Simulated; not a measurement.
# Sn4Zn, B3LYP: a self-consistent calculation at fixed positions

Program: an electronic-structure code (development build), plane waves with its own PAW datasets. The system is an isolated atom, molecule or cluster in a periodic box.

## Input

Lengths are in Å, energies in eV and positions fractional. Keys for the starting density, mixing and convergence are left out.

```yaml
crystal:
  lattice:
    - [11.739864, 0.0, 0.0]
    - [0.0, 11.658708, 0.0]
    - [0.0, 0.0, 11.902123]
  atoms:
    - { symbol: Sn, position: [0.647249139, 0.333642251, 0.577493215] }
    - { symbol: Sn, position: [0.490878037, 0.666357749, 0.673181196] }
    - { symbol: Sn, position: [0.668664173, 0.617363238, 0.326818804] }
    - { symbol: Sn, position: [0.331335827, 0.470787599, 0.398370369] }
    - { symbol: Zn, position: [0.534540152, 0.519922093, 0.495103532] }
kpoints:
  mp_grid: { grid: [1, 1, 1], shift: [0, 0, 0] }
magnetization:
  spin_polarized: false
scf:
  occupations: { method: methfessel_paxton, width: 0.0136 }
hamiltonian:
  pseudopotentials: { kind: paw }
  xc: b3lyp
basis:
  ecutwfc: 420
```

## Result

- Free energy: -27474.2002 eV per cell, -5494.8400 eV per atom (its zero depends on the PAW datasets)
- Valence electrons: 68
- k-points at the start of the run: 1
- Spin: not polarised

Electrons near each atom are the smooth valence density's integral over a sphere (radii in Å: Sn 1.40, Zn 1.40). The spheres may overlap, only waves up to 11 Å⁻¹ are summed, and the values aren't ionic charges.

| Atom | Electrons |
|---|---|
| Sn 1 | 11.97 |
| Sn 2 | 11.96 |
| Sn 3 | 11.95 |
| Sn 4 | 11.97 |
| Zn 5 | 11.22 |

Long-wave Fourier components of the smooth valence density, as its integral over the cell times exp(-iG·r), in electrons:

| h k l | d, Å | Re | Im |
|---|---|---|---|
| 0 0 1 | 11.902 | -46.6 | -2.07 |
| 1 0 0 | 11.740 | -45.8 | 12.4 |
| 0 1 0 | 11.659 | -48.1 | 8.01 |
| 1 0 1 | 8.358 | 30.9 | -12.6 |
| 1 0 -1 | 8.358 | 32.6 | -2.08 |
| 0 1 1 | 8.329 | 36.2 | 8.59 |
| 0 1 -1 | 8.329 | 32.9 | -6.45 |
| 1 1 0 | 8.273 | 31.8 | -13.4 |
| 1 -1 0 | 8.273 | 32.4 | 4.31 |
| 1 1 1 | 6.793 | -21.8 | 14.9 |
| 1 1 -1 | 6.793 | -30.9 | -7.92 |
| 1 -1 1 | 6.793 | -23.3 | -12.4 |
| 1 -1 -1 | 6.793 | -18.9 | 12.8 |
| 0 0 2 | 5.951 | 7.47 | 2.19 |

This state isn't known to be the ground state.
